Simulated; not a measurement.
# ZrLu, PBE0 with spin-orbit coupling: a self-consistent calculation at fixed positions

Program: an electronic-structure code (development build), plane waves with its own PAW datasets. The cell is a known structure type with other elements put in, at an estimated volume. It was generated, and needn't be a real material.

## Input

Lengths are in Å, energies in eV and positions fractional. Keys for the starting density, mixing and convergence are left out.

```yaml
crystal:
  lattice:
    - [3.439995, 0.0, 0.0]
    - [0.0, 3.439995, 0.0]
    - [0.0, 0.0, 3.439995]
  atoms:
    - { symbol: Zr, position: [0.5, 0.5, 0.5] }
    - { symbol: Lu, position: [0.0, 0.0, 0.0] }
kpoints:
  mp_grid: { grid: [3, 3, 3], shift: [0, 0, 0] }
magnetization:
  noncollinear: true
  spin_orbit: true
scf:
  occupations: { method: fermi_dirac, width: 0.0194 }
hamiltonian:
  pseudopotentials: { kind: paw_fr }
  xc: pbe0
basis:
  ecutwfc: 420
```

## Result

The hybrid ran on the mesh above. Its free energy and density were then corrected to a 5×5×5 mesh, by adding the change that a PBE run showed between the two meshes.

- Free energy: -18914.5128 eV per cell, -9457.2564 eV per atom (its zero depends on the PAW datasets)
- Valence electrons: 37
- Spin: spinor wavefunctions, with every site's spin moment under 0.01 μB

Electrons near each atom are the smooth valence density's integral over a sphere (radii in Å: Zr 1.40, Lu 1.40). The spheres may overlap, only waves up to 11 Å⁻¹ are summed, and the values aren't ionic charges.

| Atom | Electrons |
|---|---|
| Zr 1 | 10.20 |
| Lu 2 | 23.22 |

Long-wave Fourier components of the smooth valence density, as its integral over the cell times exp(-iG·r), in electrons:

| h k l | d, Å | Re | Im |
|---|---|---|---|
| 0 0 1 | 3.440 | 11.7 | 0.00 |
| 0 1 0 | 3.440 | 11.7 | 0.00 |
| 1 0 0 | 3.440 | 11.7 | 0.00 |
| 0 1 1 | 2.432 | 19.2 | 0.00 |
| 0 1 -1 | 2.432 | 19.2 | 0.00 |
| 1 0 1 | 2.432 | 19.3 | 0.00 |
| 1 0 -1 | 2.432 | 19.3 | 0.00 |
| 1 1 0 | 2.432 | 19.2 | 0.00 |
| 1 -1 0 | 2.432 | 19.2 | 0.00 |
| 1 1 1 | 1.986 | 9.39 | 0.00 |
| 1 1 -1 | 1.986 | 9.38 | 0.00 |
| 1 -1 1 | 1.986 | 9.39 | 0.00 |
| 1 -1 -1 | 1.986 | 9.38 | 0.00 |
| 0 0 2 | 1.720 | 13.1 | 0.00 |

A later search on this cell and these settings reached a state 77 meV per atom lower, so the state above isn't the ground state.
